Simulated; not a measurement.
# TbNiHCu, r2SCAN: a self-consistent calculation at fixed positions

Program: an electronic-structure code (development build), plane waves with its own PAW datasets. The cell is a known structure type with other elements put in, at an estimated volume. It was generated, and needn't be a real material.

## Input

Lengths are in Å, energies in eV and positions fractional. Keys for the starting density, mixing and convergence are left out.

```yaml
crystal:
  lattice:
    - [4.02251741, 0.0, 0.0]
    - [-2.01125871, 3.48360237, 0.0]
    - [0.0, 0.0, 4.67455587]
  atoms:
    - { symbol: Tb, position: [0.0, 0.0, 0.0] }
    - { symbol: Ni, position: [0.6667, 0.3333, 0.5509] }
    - { symbol: H, position: [0.6667, 0.3333, 0.8737] }
    - { symbol: Cu, position: [0.3333, 0.6667, 0.4424] }
kpoints:
  mp_grid: { grid: [5, 5, 4], shift: [0.0, 0.0, 0.5] }
magnetization:
  spin_polarized: true
scf:
  occupations: { method: fermi_dirac }
hamiltonian:
  pseudopotentials: { kind: paw }
  xc: r2scan
basis:
  ecutwfc: 500
```

## Result

- Free energy: -22450.0272 eV per cell, -5612.5068 eV per atom (its zero depends on the PAW datasets)
- Energy extrapolated to zero smearing: -22449.9769 eV per cell
- Valence electrons: 57
- k-points at the start of the run: 30
- Spin: collinear
- Total spin moment of the cell: about 6.1 μB

Electrons near each atom are the smooth valence density's integral over a sphere (radii in Å: Tb 1.40, Ni 1.38, H 0.66, Cu 1.40). The spheres may overlap, only waves up to 11 Å⁻¹ are summed, and the values aren't ionic charges. The spin moments are the program's own, from other spheres that don't overlap.

| Atom | Electrons | Spin moment, μB |
|---|---|---|
| Tb 1 | 16.55 | 5.85 |
| Ni 2 | 17.76 | -0.02 |
| H 3 | 0.73 | -0.01 |
| Cu 4 | 18.56 | 0.00 |

Long-wave Fourier components of the smooth valence density, as its integral over the cell times exp(-iG·r), in electrons:

| h k l | d, Å | Re | Im |
|---|---|---|---|
| 0 0 1 | 4.675 | -15.5 | -0.39 |
| 1 0 0 | 3.484 | -2.68 | -0.12 |
| 0 1 0 | 3.484 | -2.68 | 0.12 |
| 1 -1 0 | 3.484 | -2.69 | 0.12 |
| 0 1 1 | 2.793 | 31.7 | -0.84 |
| 0 1 -1 | 2.793 | 15.1 | -1.24 |
| 1 0 1 | 2.793 | 15.1 | 1.24 |
| 1 0 -1 | 2.793 | 31.7 | 0.84 |
| 1 -1 1 | 2.793 | 31.8 | -0.84 |
| 1 -1 -1 | 2.793 | 15.1 | -1.24 |
| 0 0 2 | 2.337 | 28.0 | 1.92 |
| 1 1 0 | 2.011 | 30.1 | 0.00 |
| 2 -1 0 | 2.011 | 30.1 | 0.00 |
| 1 -2 0 | 2.011 | 30.1 | 0.00 |

This state isn't known to be the ground state. An open f shell has many self-consistent states, and a run often ends in a higher one.
